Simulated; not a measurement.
# EuF2, PBE0: a self-consistent calculation at fixed positions

Program: an electronic-structure code (development build), plane waves with its own PAW datasets. The cell is strained, with displaced atoms. It was generated, and needn't be a real material.

## Input

Lengths are in Å, energies in eV and positions fractional. Keys for the starting density, mixing and convergence are left out.

```yaml
crystal:
  lattice:
    - [0.007208, 2.778078, 2.821753]
    - [3.003621, -0.040393, 2.869353]
    - [2.99466, 2.816717, -0.031431]
  atoms:
    - { symbol: Eu, position: [0.998007, 0.944201, 0.013301], spin: 7.0 }
    - { symbol: F, position: [0.227836, 0.302885, 0.209985] }
    - { symbol: F, position: [0.833706, 0.727908, 0.679202] }
kpoints:
  mp_grid: { grid: [6, 5, 5], shift: [0, 0, 0] }
magnetization:
  spin_polarized: true
scf:
  occupations: { method: fermi_dirac }
hamiltonian:
  pseudopotentials: { kind: paw }
  xc: pbe0
basis:
  ecutwfc: 420
```

## Result

- Free energy: -10389.2897 eV per cell, -3463.0966 eV per atom (its zero depends on the PAW datasets)
- Energy extrapolated to zero smearing: -10389.2897 eV per cell
- Valence electrons: 31
- k-points at the start of the run: 76
- Spin: collinear
- Total spin moment of the cell: about 7.0 μB

Electrons near each atom are the smooth valence density's integral over a sphere (radii in Å: Eu 1.40, F 0.96). The spheres may overlap, only waves up to 11 Å⁻¹ are summed, and the values aren't ionic charges. The spin moments are the program's own, from other spheres that don't overlap.

| Atom | Electrons | Spin moment, μB |
|---|---|---|
| Eu 1 | 14.98 | 6.62 |
| F 2 | 6.79 | -0.01 |
| F 3 | 6.78 | -0.01 |

Long-wave Fourier components of the smooth valence density, as its integral over the cell times exp(-iG·r), in electrons:

| h k l | d, Å | Re | Im |
|---|---|---|---|
| 0 1 0 | 3.374 | 7.47 | 3.95 |
| 0 0 1 | 3.361 | 9.73 | -1.25 |
| 1 1 1 | 3.308 | 10.3 | 2.94 |
| 1 0 0 | 3.298 | 14.5 | -0.60 |
| 0 1 1 | 2.995 | -0.70 | -0.03 |
| 1 1 0 | 2.860 | -1.46 | 6.45 |
| 1 0 1 | 2.817 | -1.01 | -2.26 |
| 1 2 1 | 2.074 | 13.4 | 3.48 |
| 1 0 -1 | 2.063 | 12.9 | -3.29 |
| 1 -1 0 | 2.053 | 13.0 | -2.76 |
| 1 1 2 | 2.051 | 13.8 | 4.51 |
| 0 1 -1 | 2.035 | 13.1 | -0.89 |
| 2 1 1 | 1.980 | 13.2 | 0.72 |
| 0 2 1 | 1.796 | 7.85 | 3.49 |

This state isn't known to be the ground state.
